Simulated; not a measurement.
# Au2Sr2Sb2, a composed functional: a self-consistent calculation at fixed positions

Program: an electronic-structure code (development build), plane waves with its own PAW datasets. The cell is a slab in vacuum. It was generated, and needn't be a real material.

## Input

Lengths are in Å, energies in eV and positions fractional. Keys for the starting density, mixing and convergence are left out.

```yaml
crystal:
  lattice:
    - [9.990279, 0.0, 0.0]
    - [-0.967156, -4.528691, 0.0]
    - [0.0, 0.0, 19.44634872]
  atoms:
    - { symbol: Au, position: [0.896463, 0.323939, 0.56129797] }
    - { symbol: Au, position: [0.469157, 0.139142, 0.45733631] }
    - { symbol: Sr, position: [0.156639, 0.492801, 0.48160247] }
    - { symbol: Sr, position: [0.740648, 0.785072, 0.43710005] }
    - { symbol: Sb, position: [0.618447, 0.773576, 0.56289995] }
    - { symbol: Sb, position: [0.136417, 0.996491, 0.54350274] }
kpoints:
  mp_grid: { grid: [2, 4, 1], shift: [0.0, 0.5, 0.0] }
magnetization:
  spin_polarized: false
scf:
  occupations: { method: gaussian, width: 0.0122 }
  lower_state_search: "off"
hamiltonian:
  pseudopotentials: { kind: paw }
  xc: { exchange: rpw86, correlation: lyp }
efield:
  axis: 3
  dipole_correction: true
  amplitude: -0.218
basis:
  ecutwfc: 420
```

## Result

- Free energy: -46651.1618 eV per cell, -7775.1936 eV per atom (its zero depends on the PAW datasets)
- Energy extrapolated to zero smearing: -46651.1618 eV per cell
- Valence electrons: 88
- k-points at the start of the run: 4
- Spin: not polarised

Electrons near each atom are the smooth valence density's integral over a sphere (radii in Å: Au 1.40, Sr 1.40, Sb 1.40). The spheres may overlap, only waves up to 11 Å⁻¹ are summed, and the values aren't ionic charges.

| Atom | Electrons |
|---|---|
| Au 1 | 17.64 |
| Au 2 | 17.65 |
| Sr 3 | 8.31 |
| Sr 4 | 8.08 |
| Sb 5 | 12.97 |
| Sb 6 | 13.26 |

Long-wave Fourier components of the smooth valence density, as its integral over the cell times exp(-iG·r), in electrons:

| h k l | d, Å | Re | Im |
|---|---|---|---|
| 0 0 1 | 19.446 | -82.0 | 7.12 |
| 1 0 0 | 9.770 | -0.13 | 7.69 |
| 0 0 2 | 9.723 | 65.7 | -12.5 |
| 1 0 1 | 8.730 | -3.22 | 2.27 |
| 1 0 -1 | 8.730 | 3.39 | -14.2 |
| 1 0 2 | 6.892 | 6.00 | -13.8 |
| 1 0 -2 | 6.892 | -5.92 | 16.7 |
| 0 0 3 | 6.482 | -43.4 | 14.9 |
| 1 0 3 | 5.401 | -7.64 | 24.3 |
| 1 0 -3 | 5.401 | 7.26 | -15.6 |
| 2 0 0 | 4.885 | 8.51 | -10.1 |
| 0 0 4 | 4.862 | 19.9 | -14.2 |
| 2 0 1 | 4.738 | -5.51 | 10.3 |
| 2 0 -1 | 4.738 | -10.8 | 9.31 |

This state isn't known to be the ground state.
